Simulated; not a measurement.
# Nd2NiO4, a composed functional: a self-consistent calculation at fixed positions

Program: an electronic-structure code (development build), plane waves with its own PAW datasets. The cell matches entry 1517786 of the Crystallography Open Database, at 0.970 times its volume per atom.

## Input

Lengths are in Å, energies in eV and positions fractional. Keys for the starting density, mixing and convergence are left out.

```yaml
crystal:
  lattice:
    - [-1.90736683, 1.90736683, 6.04477905]
    - [1.90736683, -1.90736683, 6.04477905]
    - [1.90736683, 1.90736683, -6.04477905]
  atoms:
    - { symbol: Nd, position: [0.3612, 0.3612, 0.0] }
    - { symbol: Nd, position: [0.6388, 0.6388, 0.0] }
    - { symbol: Ni, position: [0.0, 0.0, 0.0] }
    - { symbol: O, position: [0.5, 0.0, 0.5] }
    - { symbol: O, position: [0.0, 0.5, 0.5] }
    - { symbol: O, position: [0.185, 0.185, 0.0] }
    - { symbol: O, position: [0.815, 0.815, 0.0] }
kpoints:
  mp_grid: { grid: [5, 5, 7], shift: [0.5, 0.5, 0.0] }
magnetization:
  spin_polarized: false
scf:
  occupations: { method: fermi_dirac }
  lower_state_search: standard
hamiltonian:
  pseudopotentials: { kind: paw }
  xc: { exchange: r2scan, correlation: pbesol }
basis:
  ecutwfc: 500
```

## Result

- Free energy: -22844.6343 eV per cell, -3263.5192 eV per atom (its zero depends on the PAW datasets)
- Energy extrapolated to zero smearing: -22844.2974 eV per cell
- Valence electrons: 70
- k-points at the start of the run: 54
- Spin: not polarised

Electrons near each atom are the smooth valence density's integral over a sphere (radii in Å: Nd 1.40, Ni 1.38, O 0.95). The spheres may overlap, only waves up to 11 Å⁻¹ are summed, and the values aren't ionic charges.

| Atom | Electrons |
|---|---|
| Nd 1 | 11.58 |
| Nd 2 | 11.58 |
| Ni 3 | 18.42 |
| O 4 | 5.80 |
| O 5 | 5.80 |
| O 6 | 5.71 |
| O 7 | 5.71 |

Long-wave Fourier components of the smooth valence density, as its integral over the cell times exp(-iG·r), in electrons:

| h k l | d, Å | Re | Im |
|---|---|---|---|
| 1 1 -1 | 6.045 | 16.3 | 0.00 |
| 0 1 0 | 3.638 | 8.21 | 0.00 |
| 0 1 -1 | 3.638 | 8.25 | 0.00 |
| 1 0 0 | 3.638 | 8.21 | 0.00 |
| 1 0 -1 | 3.638 | 8.25 | 0.00 |
| 2 2 -2 | 3.022 | 9.75 | 0.00 |
| 1 2 -2 | 2.770 | 15.1 | 0.00 |
| 1 2 -1 | 2.770 | 15.1 | 0.00 |
| 2 1 -2 | 2.770 | 15.1 | 0.00 |
| 2 1 -1 | 2.770 | 15.1 | 0.00 |
| 0 0 1 | 2.697 | 24.3 | 0.00 |
| 1 -1 0 | 2.697 | 24.3 | 0.00 |
| 0 2 -1 | 2.463 | -2.64 | 0.00 |
| 1 1 0 | 2.463 | -2.61 | 0.00 |

This state isn't known to be the ground state.
